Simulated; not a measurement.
# AgS4, r2SCAN: a self-consistent calculation at fixed positions

Program: an electronic-structure code (development build), plane waves with its own PAW datasets. The system is an isolated atom, molecule or cluster in a periodic box.

## Input

Lengths are in Å, energies in eV and positions fractional. Keys for the starting density, mixing and convergence are left out.

```yaml
crystal:
  lattice:
    - [12.58415, 0.0, 0.0]
    - [0.0, 12.58415, 0.0]
    - [0.0, 0.0, 12.58415]
  atoms:
    - { symbol: Ag, position: [0.5, 0.5, 0.5] }
    - { symbol: S, position: [0.601818374, 0.601818374, 0.601818374] }
    - { symbol: S, position: [0.601818374, 0.398181626, 0.398181626] }
    - { symbol: S, position: [0.398181626, 0.601818374, 0.398181626] }
    - { symbol: S, position: [0.398181626, 0.398181626, 0.601818374] }
kpoints:
  mp_grid: { grid: [1, 1, 1], shift: [0.0, 0.0, 0.0] }
magnetization:
  spin_polarized: false
scf:
  occupations: { method: gaussian, width: 0.0134 }
  lower_state_search: "off"
hamiltonian:
  pseudopotentials: { kind: paw }
  xc: r2scan
basis:
  ecutwfc: 500
```

## Result

- Free energy: -11217.5740 eV per cell, -2243.5148 eV per atom (its zero depends on the PAW datasets)
- Energy extrapolated to zero smearing: -11217.5669 eV per cell
- Valence electrons: 43
- k-points at the start of the run: 1
- Spin: not polarised

Electrons near each atom are the smooth valence density's integral over a sphere (radii in Å: Ag 1.40, S 1.32). The spheres may overlap, only waves up to 11 Å⁻¹ are summed, and the values aren't ionic charges.

| Atom | Electrons |
|---|---|
| Ag 1 | 18.54 |
| S 2 | 5.03 |
| S 3 | 5.03 |
| S 4 | 5.03 |
| S 5 | 5.03 |

Long-wave Fourier components of the smooth valence density, as its integral over the cell times exp(-iG·r), in electrons:

| h k l | d, Å | Re | Im |
|---|---|---|---|
| 0 0 1 | 12.584 | -36.8 | 0.00 |
| 0 1 0 | 12.584 | -36.8 | 0.00 |
| 1 0 0 | 12.584 | -36.8 | 0.00 |
| 0 1 1 | 8.898 | 31.9 | 0.00 |
| 0 1 -1 | 8.898 | 31.9 | 0.00 |
| 1 0 1 | 8.898 | 31.9 | 0.00 |
| 1 0 -1 | 8.898 | 31.9 | 0.00 |
| 1 1 0 | 8.898 | 31.9 | 0.00 |
| 1 -1 0 | 8.898 | 31.9 | 0.00 |
| 1 1 1 | 7.266 | -28.1 | -4.29 |
| 1 1 -1 | 7.266 | -28.1 | 4.29 |
| 1 -1 1 | 7.266 | -28.1 | 4.29 |
| 1 -1 -1 | 7.266 | -28.1 | -4.29 |
| 0 0 2 | 6.292 | 22.7 | 0.00 |

This state isn't known to be the ground state.
